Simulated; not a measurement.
# Na2Ge2Al2, PBE: a self-consistent calculation at fixed positions

Program: an electronic-structure code (development build), plane waves with its own PAW datasets. The cell is strained, with displaced atoms. It was generated, and needn't be a real material.

## Input

Lengths are in Å, energies in eV and positions fractional. Keys for the starting density, mixing and convergence are left out.

```yaml
crystal:
  lattice:
    - [4.082668, -0.016644, 0.036022]
    - [-0.016644, 4.085977, 0.021025]
    - [0.06425, 0.0375, 7.236911]
  atoms:
    - { symbol: Na, position: [0.259863, 0.293412, 0.661752] }
    - { symbol: Na, position: [0.745313, 0.71926, 0.399539] }
    - { symbol: Ge, position: [0.239751, 0.27744, 0.203216] }
    - { symbol: Ge, position: [0.7506, 0.742683, 0.765638] }
    - { symbol: Al, position: [0.716577, 0.215118, 0.011817] }
    - { symbol: Al, position: [0.309458, 0.787537, 0.014829] }
kpoints:
  mp_grid: { grid: [5, 5, 3], shift: [0.0, 0.5, 0.5] }
magnetization:
  spin_polarized: false
scf:
  occupations: { method: gaussian, width: 0.0101 }
  lower_state_search: "off"
hamiltonian:
  pseudopotentials: { kind: paw }
  xc: pbe
basis:
  ecutwfc: 420
```

## Result

- Free energy: -12637.8140 eV per cell, -2106.3023 eV per atom (its zero depends on the PAW datasets)
- Energy extrapolated to zero smearing: -12637.8139 eV per cell
- Valence electrons: 52
- k-points at the start of the run: 38
- Spin: not polarised

Electrons near each atom are the smooth valence density's integral over a sphere (radii in Å: Na 1.40, Ge 1.40, Al 1.40). The spheres may overlap, only waves up to 11 Å⁻¹ are summed, and the values aren't ionic charges.

| Atom | Electrons |
|---|---|
| Na 1 | 8.33 |
| Na 2 | 8.33 |
| Ge 3 | 13.22 |
| Ge 4 | 13.03 |
| Al 5 | 2.30 |
| Al 6 | 2.32 |

Long-wave Fourier components of the smooth valence density, as the integral over the cell of the density times exp(-iG·r), in electrons:

| h k l | d, Å | Re | Im |
|---|---|---|---|
| 0 0 1 | 7.236 | -1.52 | 2.33 |
| 0 1 0 | 4.086 | -5.29 | 0.25 |
| 1 0 0 | 4.082 | -0.65 | 0.08 |
| 0 0 2 | 3.618 | -18.7 | -3.73 |
| 1 0 1 | 3.583 | -10.6 | -4.82 |
| 0 1 1 | 3.574 | -8.86 | -3.63 |
| 0 1 -1 | 3.542 | 12.6 | -4.43 |
| 1 0 -1 | 3.529 | 10.6 | -3.15 |
| 1 -1 0 | 2.900 | 30.8 | 2.13 |
| 1 1 0 | 2.876 | -30.7 | 1.26 |
| 1 0 2 | 2.732 | -19.2 | 3.32 |
| 0 1 2 | 2.723 | -15.9 | 4.32 |
| 1 -1 1 | 2.696 | -4.71 | 2.93 |
| 0 1 -2 | 2.695 | 20.4 | 2.06 |

This state isn't known to be the ground state.
